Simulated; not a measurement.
# Re2Pb4, PBE: a self-consistent calculation at fixed positions

Program: an electronic-structure code (development build), plane waves with its own PAW datasets. The cell is a known structure type with other elements put in, then strained and with its atoms displaced. It was generated, and needn't be a real material.

## Input

Lengths are in Å, energies in eV and positions fractional. Keys for the starting density, mixing and convergence are left out.

```yaml
crystal:
  lattice:
    - [-0.093192, 5.742133, 0.108654]
    - [7.470778, -2.985998, -0.100469]
    - [3.257177, -0.173622, -6.733446]
  atoms:
    - { symbol: Re, position: [0.811057, 0.626568, 0.654175] }
    - { symbol: Re, position: [0.168441, 0.424069, 0.366848] }
    - { symbol: Pb, position: [0.149962, 0.30677, 0.928577] }
    - { symbol: Pb, position: [0.856108, 0.667469, 0.19931] }
    - { symbol: Pb, position: [0.499152, 0.058539, 0.721918] }
    - { symbol: Pb, position: [0.506185, 0.998636, 0.302354] }
kpoints:
  mp_grid: { grid: [4, 3, 3], shift: [0.0, 0.0, 0.5] }
magnetization:
  spin_polarized: false
scf:
  occupations: { method: fermi_dirac }
  lower_state_search: "off"
hamiltonian:
  pseudopotentials: { kind: paw }
  xc: pbe
basis:
  ecutwfc: 420
```

## Result

- Free energy: -69345.4062 eV per cell, -11557.5677 eV per atom (its zero depends on the PAW datasets)
- Energy extrapolated to zero smearing: -69345.0917 eV per cell
- Valence electrons: 86
- k-points at the start of the run: 19
- Spin: not polarised

Electrons near each atom are the smooth valence density's integral over a sphere (radii in Å: Re 1.40, Pb 1.40). The spheres may overlap, only waves up to 11 Å⁻¹ are summed, and the values aren't ionic charges.

| Atom | Electrons |
|---|---|
| Re 1 | 12.93 |
| Re 2 | 12.96 |
| Pb 3 | 11.78 |
| Pb 4 | 11.85 |
| Pb 5 | 11.77 |
| Pb 6 | 11.79 |

Long-wave Fourier components of the smooth valence density, as its integral over the cell times exp(-iG·r), in electrons:

| h k l | d, Å | Re | Im |
|---|---|---|---|
| 0 0 1 | 6.710 | -7.69 | -4.72 |
| 0 1 0 | 6.663 | -7.88 | -1.67 |
| 0 1 1 | 6.320 | 8.37 | -2.78 |
| 1 -1 0 | 5.293 | -6.65 | -3.51 |
| 1 0 0 | 5.246 | 1.81 | 0.83 |
| 1 -1 -1 | 4.656 | 0.74 | 0.41 |
| 1 0 1 | 4.445 | 2.14 | -8.80 |
| 0 1 -1 | 3.939 | -4.21 | -9.42 |
| 1 0 -1 | 3.879 | 9.53 | 0.06 |
| 1 -1 1 | 3.788 | 15.3 | 5.92 |
| 1 -2 -1 | 3.757 | 4.35 | 4.95 |
| 0 1 2 | 3.728 | 11.3 | -10.0 |
| 0 2 1 | 3.704 | -5.17 | -0.80 |
| 1 1 1 | 3.613 | 10.8 | -0.22 |

This state isn't known to be the ground state.
